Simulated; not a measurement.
# Cs4F10Cr2, r2SCAN: a self-consistent calculation at fixed positions

Program: an electronic-structure code (development build), plane waves with its own PAW datasets. The cell is a known structure type with other elements put in, at an estimated volume. It was generated, and needn't be a real material.

## Input

Lengths are in Å, energies in eV and positions fractional. Keys for the starting density, mixing and convergence are left out.

```yaml
crystal:
  lattice:
    - [6.321252, 0.0, 0.0]
    - [3.160626, -6.911095, 0.0]
    - [0.0, 0.0, -6.569501]
  atoms:
    - { symbol: Cs, position: [0.7521, 0.4958, 0.75] }
    - { symbol: Cs, position: [0.2479, 0.5042, 0.25] }
    - { symbol: F, position: [0.3521, 0.7626, 0.9659] }
    - { symbol: F, position: [0.6479, 0.2374, 0.4659] }
    - { symbol: F, position: [0.1147, 0.2374, 0.0341] }
    - { symbol: F, position: [0.8853, 0.7626, 0.5341] }
    - { symbol: F, position: [0.6479, 0.2374, 0.0341] }
    - { symbol: F, position: [0.3521, 0.7626, 0.5341] }
    - { symbol: F, position: [0.8853, 0.7626, 0.9659] }
    - { symbol: F, position: [0.1147, 0.2374, 0.4659] }
    - { symbol: F, position: [0.2302, 0.5396, 0.75] }
    - { symbol: F, position: [0.7698, 0.4604, 0.25] }
    - { symbol: Cs, position: [0.5702, 0.8596, 0.25] }
    - { symbol: Cs, position: [0.4298, 0.1404, 0.75] }
    - { symbol: Cr, position: [0.0896, 0.8208, 0.75] }
    - { symbol: Cr, position: [0.9104, 0.1792, 0.25] }
kpoints:
  mp_grid: { grid: [3, 3, 3], shift: [0.0, 0.0, 0.0] }
magnetization:
  spin_polarized: false
scf:
  occupations: { method: tetrahedron }
  lower_state_search: "off"
hamiltonian:
  pseudopotentials: { kind: paw }
  xc: r2scan
basis:
  ecutwfc: 500
```

## Result

- Free energy: -37614.2087 eV per cell, -2350.8880 eV per atom (its zero depends on the PAW datasets)
- Valence electrons: 134
- k-points at the start of the run: 8
- Spin: not polarised

Electrons near each atom are the smooth valence density's integral over a sphere (radii in Å: Cs 1.40, F 0.96, Cr 1.40). The spheres may overlap, only waves up to 11 Å⁻¹ are summed, and the values aren't ionic charges.

| Atom | Electrons |
|---|---|
| Cs 1 | 6.73 |
| Cs 2 | 6.73 |
| F 3 | 6.69 |
| F 4 | 6.69 |
| F 5 | 6.69 |
| F 6 | 6.69 |
| F 7 | 6.69 |
| F 8 | 6.69 |
| F 9 | 6.69 |
| F 10 | 6.69 |
| F 11 | 6.69 |
| F 12 | 6.69 |
| Cs 13 | 6.77 |
| Cs 14 | 6.77 |
| Cr 15 | 13.07 |
| Cr 16 | 13.07 |

Long-wave Fourier components of the smooth valence density, as its integral over the cell times exp(-iG·r), in electrons:

| h k l | d, Å | Re | Im |
|---|---|---|---|
| 0 1 0 | 6.911 | -3.50 | 0.00 |
| 1 0 0 | 5.749 | 14.4 | 0.00 |
| 1 1 0 | 5.749 | 14.4 | 0.00 |
| 0 1 1 | 4.761 | -25.7 | 0.00 |
| 0 1 -1 | 4.761 | 25.7 | 0.00 |
| 1 0 1 | 4.326 | 19.1 | 0.00 |
| 1 0 -1 | 4.326 | -19.1 | 0.00 |
| 1 1 1 | 4.326 | -19.1 | 0.00 |
| 1 1 -1 | 4.326 | 19.1 | 0.00 |
| 1 2 0 | 3.723 | -12.8 | 0.00 |
| 1 -1 0 | 3.723 | -12.8 | 0.00 |
| 0 2 0 | 3.455 | -42.4 | 0.00 |
| 0 0 2 | 3.285 | -2.88 | 0.00 |
| 1 2 1 | 3.239 | -22.9 | 0.00 |

This state isn't known to be the ground state.
